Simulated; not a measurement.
# SiNb4S8, PBE: a self-consistent calculation at fixed positions

Program: an electronic-structure code (development build), plane waves with its own PAW datasets. The cell is a known structure type with other elements put in, then strained and with its atoms displaced. It was generated, and needn't be a real material.

## Input

Lengths are in Å, energies in eV and positions fractional. Keys for the starting density, mixing and convergence are left out.

```yaml
crystal:
  lattice:
    - [0.025119, 4.94357, 4.882192]
    - [4.961694, 0.012155, 4.895155]
    - [4.944461, 4.9393, 0.029388]
  atoms:
    - { symbol: Si, position: [0.98745, 0.018721, 0.01765] }
    - { symbol: Nb, position: [0.576913, 0.60263, 0.614911] }
    - { symbol: Nb, position: [0.175619, 0.617746, 0.619789] }
    - { symbol: Nb, position: [0.591145, 0.604276, 0.20492] }
    - { symbol: Nb, position: [0.609101, 0.17975, 0.618377] }
    - { symbol: S, position: [0.360054, 0.352333, 0.373544] }
    - { symbol: S, position: [0.910078, 0.363822, 0.365144] }
    - { symbol: S, position: [0.381934, 0.371121, 0.894472] }
    - { symbol: S, position: [0.368183, 0.89515, 0.373329] }
    - { symbol: S, position: [0.863603, 0.87539, 0.862451] }
    - { symbol: S, position: [0.397675, 0.872124, 0.858775] }
    - { symbol: S, position: [0.858851, 0.861532, 0.408817] }
    - { symbol: S, position: [0.874757, 0.406547, 0.871078] }
kpoints:
  mp_grid: { grid: [3, 3, 3], shift: [0.0, 0.0, 0.5] }
magnetization:
  spin_polarized: false
scf:
  occupations: { method: fermi_dirac }
  lower_state_search: "off"
hamiltonian:
  pseudopotentials: { kind: paw }
  xc: pbe
basis:
  ecutwfc: 420
```

## Result

- Free energy: -26072.2126 eV per cell, -2005.5548 eV per atom (its zero depends on the PAW datasets)
- Energy extrapolated to zero smearing: -26072.1076 eV per cell
- Valence electrons: 104
- k-points at the start of the run: 14
- Spin: not polarised

Electrons near each atom are the smooth valence density's integral over a sphere (radii in Å: Si 1.40, Nb 1.40, S 1.32). The spheres may overlap, only waves up to 11 Å⁻¹ are summed, and the values aren't ionic charges.

| Atom | Electrons |
|---|---|
| Si 1 | 3.42 |
| Nb 2 | 11.97 |
| Nb 3 | 11.70 |
| Nb 4 | 11.62 |
| Nb 5 | 11.65 |
| S 6 | 5.42 |
| S 7 | 5.49 |
| S 8 | 5.84 |
| S 9 | 5.76 |
| S 10 | 5.47 |
| S 11 | 5.44 |
| S 12 | 5.47 |
| S 13 | 5.49 |

Long-wave Fourier components of the smooth valence density, as its integral over the cell times exp(-iG·r), in electrons:

| h k l | d, Å | Re | Im |
|---|---|---|---|
| 1 1 1 | 5.703 | -20.5 | -6.94 |
| 0 1 0 | 5.684 | -17.3 | 9.80 |
| 1 0 0 | 5.664 | -19.2 | 7.91 |
| 0 0 1 | 5.657 | -18.7 | 11.5 |
| 0 1 1 | 4.940 | 7.40 | -1.44 |
| 1 0 1 | 4.935 | 9.53 | -0.06 |
| 1 1 0 | 4.874 | 10.6 | 0.72 |
| 1 1 2 | 3.494 | 4.30 | -3.17 |
| 1 -1 0 | 3.489 | 2.69 | 1.83 |
| 1 2 1 | 3.485 | 4.38 | -2.98 |
| 2 1 1 | 3.474 | 5.27 | -3.33 |
| 0 1 -1 | 3.462 | 3.59 | -1.35 |
| 1 0 -1 | 3.455 | 3.84 | 0.86 |
| 1 2 2 | 2.985 | 6.67 | -7.81 |

This state isn't known to be the ground state.
